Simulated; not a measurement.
# RbS, a composed functional: a self-consistent calculation at fixed positions

Program: an electronic-structure code (development build), plane waves with its own PAW datasets. The cell matches entry 9008028 of the Crystallography Open Database, at 1.028 times its volume per atom.

## Input

Lengths are in Å, energies in eV and positions fractional. Keys for the starting density, mixing and convergence are left out.

```yaml
crystal:
  lattice:
    - [0.0, 3.497098, 3.497098]
    - [3.497098, 0.0, 3.497098]
    - [3.497098, 3.497098, 0.0]
  atoms:
    - { symbol: Rb, position: [0.0, 0.0, 0.0] }
    - { symbol: S, position: [0.5, 0.5, 0.5] }
kpoints:
  mp_grid: { grid: [3, 3, 3], shift: [0, 0, 0] }
magnetization:
  spin_polarized: false
scf:
  occupations: { method: fermi_dirac, width: 0.0135 }
hamiltonian:
  pseudopotentials: { kind: paw }
  xc:
    exchange: hjs_pbesol
    correlation: pbesol
    exx: { coeff: 0.207, omega: 0.199 }
basis:
  ecutwfc: 420
```

## Result

The hybrid ran on the mesh above. Its free energy and density were then corrected to a 5×5×5 mesh, by adding the change that a PBEsol run showed between the two meshes.

- Free energy: -4120.2845 eV per cell, -2060.1423 eV per atom (its zero depends on the PAW datasets)
- Valence electrons: 15
- k-points at the start of the run: 4
- Spin: not polarised

Electrons near each atom are the smooth valence density's integral over a sphere (radii in Å: Rb 1.40, S 1.32). The spheres may overlap, only waves up to 11 Å⁻¹ are summed, and the values aren't ionic charges.

| Atom | Electrons |
|---|---|
| Rb 1 | 7.44 |
| S 2 | 4.97 |

Long-wave Fourier components of the smooth valence density, as the integral over the cell of the density times exp(-iG·r), in electrons:

| h k l | d, Å | Re | Im |
|---|---|---|---|
| 0 0 1 | 4.038 | 1.75 | 0.00 |
| 0 1 0 | 4.038 | 1.75 | 0.00 |
| 1 0 0 | 4.038 | 1.75 | 0.00 |
| 1 1 1 | 4.038 | 1.75 | 0.00 |
| 0 1 1 | 3.497 | 8.24 | 0.00 |
| 1 0 1 | 3.497 | 8.24 | 0.00 |
| 1 1 0 | 3.497 | 8.24 | 0.00 |
| 0 1 -1 | 2.473 | 4.71 | 0.00 |
| 1 0 -1 | 2.473 | 4.71 | 0.00 |
| 1 2 1 | 2.473 | 4.71 | 0.00 |
| 1 -1 0 | 2.473 | 4.71 | 0.00 |
| 2 1 1 | 2.473 | 4.71 | 0.00 |
| 1 1 2 | 2.473 | 4.71 | 0.00 |
| 1 -1 1 | 2.109 | 1.21 | 0.00 |

A later search on this cell and these settings reached a state 22 meV per atom lower, so the state above isn't the ground state.
